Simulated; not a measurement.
# Pt4In2Sr4, PBEsol: a self-consistent calculation at fixed positions

Program: an electronic-structure code (development build), plane waves with its own PAW datasets. The cell matches entry 7222640 of the Crystallography Open Database, at 1.039 times its volume per atom.

## Input

Lengths are in Å, energies in eV and positions fractional. Keys for the starting density, mixing and convergence are left out.

```yaml
crystal:
  lattice:
    - [5.200248, 3.033647, 0.0]
    - [5.200248, -3.033647, 0.0]
    - [1.916171, 0.0, -8.188943]
  atoms:
    - { symbol: Pt, position: [0.27382, 0.99836, 0.99744] }
    - { symbol: Pt, position: [0.00164, 0.72618, 0.50256] }
    - { symbol: Pt, position: [0.72618, 0.00164, 0.00256] }
    - { symbol: Pt, position: [0.99836, 0.27382, 0.49744] }
    - { symbol: In, position: [0.1312, 0.8688, 0.75] }
    - { symbol: In, position: [0.8688, 0.1312, 0.25] }
    - { symbol: Sr, position: [0.49302, 0.21062, 0.64778] }
    - { symbol: Sr, position: [0.78938, 0.50698, 0.85222] }
    - { symbol: Sr, position: [0.50698, 0.78938, 0.35222] }
    - { symbol: Sr, position: [0.21062, 0.49302, 0.14778] }
kpoints:
  mp_grid: { grid: [4, 4, 3], shift: [0.5, 0.5, 0.5] }
magnetization:
  spin_polarized: false
scf:
  occupations: { method: gaussian, width: 0.1422 }
  lower_state_search: "off"
hamiltonian:
  pseudopotentials: { kind: paw }
  xc: pbesol
basis:
  ecutwfc: 420
```

## Result

- Free energy: -74562.7288 eV per cell, -7456.2729 eV per atom (its zero depends on the PAW datasets)
- Energy extrapolated to zero smearing: -74562.7101 eV per cell
- Valence electrons: 138
- k-points at the start of the run: 16
- Spin: not polarised

Electrons near each atom are the smooth valence density's integral over a sphere (radii in Å: Pt 1.40, In 1.40, Sr 1.40). The spheres may overlap, only waves up to 11 Å⁻¹ are summed, and the values aren't ionic charges.

| Atom | Electrons |
|---|---|
| Pt 1 | 16.92 |
| Pt 2 | 16.92 |
| Pt 3 | 16.92 |
| Pt 4 | 16.92 |
| In 5 | 11.57 |
| In 6 | 11.57 |
| Sr 7 | 8.05 |
| Sr 8 | 8.05 |
| Sr 9 | 8.05 |
| Sr 10 | 8.05 |

Long-wave Fourier components of the smooth valence density, as its integral over the cell times exp(-iG·r), in electrons:

| h k l | d, Å | Re | Im |
|---|---|---|---|
| 0 1 0 | 5.205 | 29.2 | 0.00 |
| 1 0 0 | 5.205 | 29.2 | 0.00 |
| 1 1 0 | 5.064 | 4.28 | 0.00 |
| 0 1 1 | 4.646 | 18.1 | 0.00 |
| 1 0 1 | 4.646 | -18.1 | 0.00 |
| 0 1 -1 | 4.177 | 27.4 | 0.00 |
| 1 0 -1 | 4.177 | -27.4 | 0.00 |
| 0 0 2 | 4.095 | 28.6 | 0.00 |
| 1 1 2 | 3.611 | -0.37 | 0.00 |
| 0 1 2 | 3.418 | 1.90 | 0.00 |
| 1 0 2 | 3.418 | 1.90 | 0.00 |
| 0 1 -2 | 3.049 | 18.9 | 0.00 |
| 1 0 -2 | 3.049 | 18.9 | 0.00 |
| 1 -1 0 | 3.034 | -12.0 | 0.00 |

This state isn't known to be the ground state.
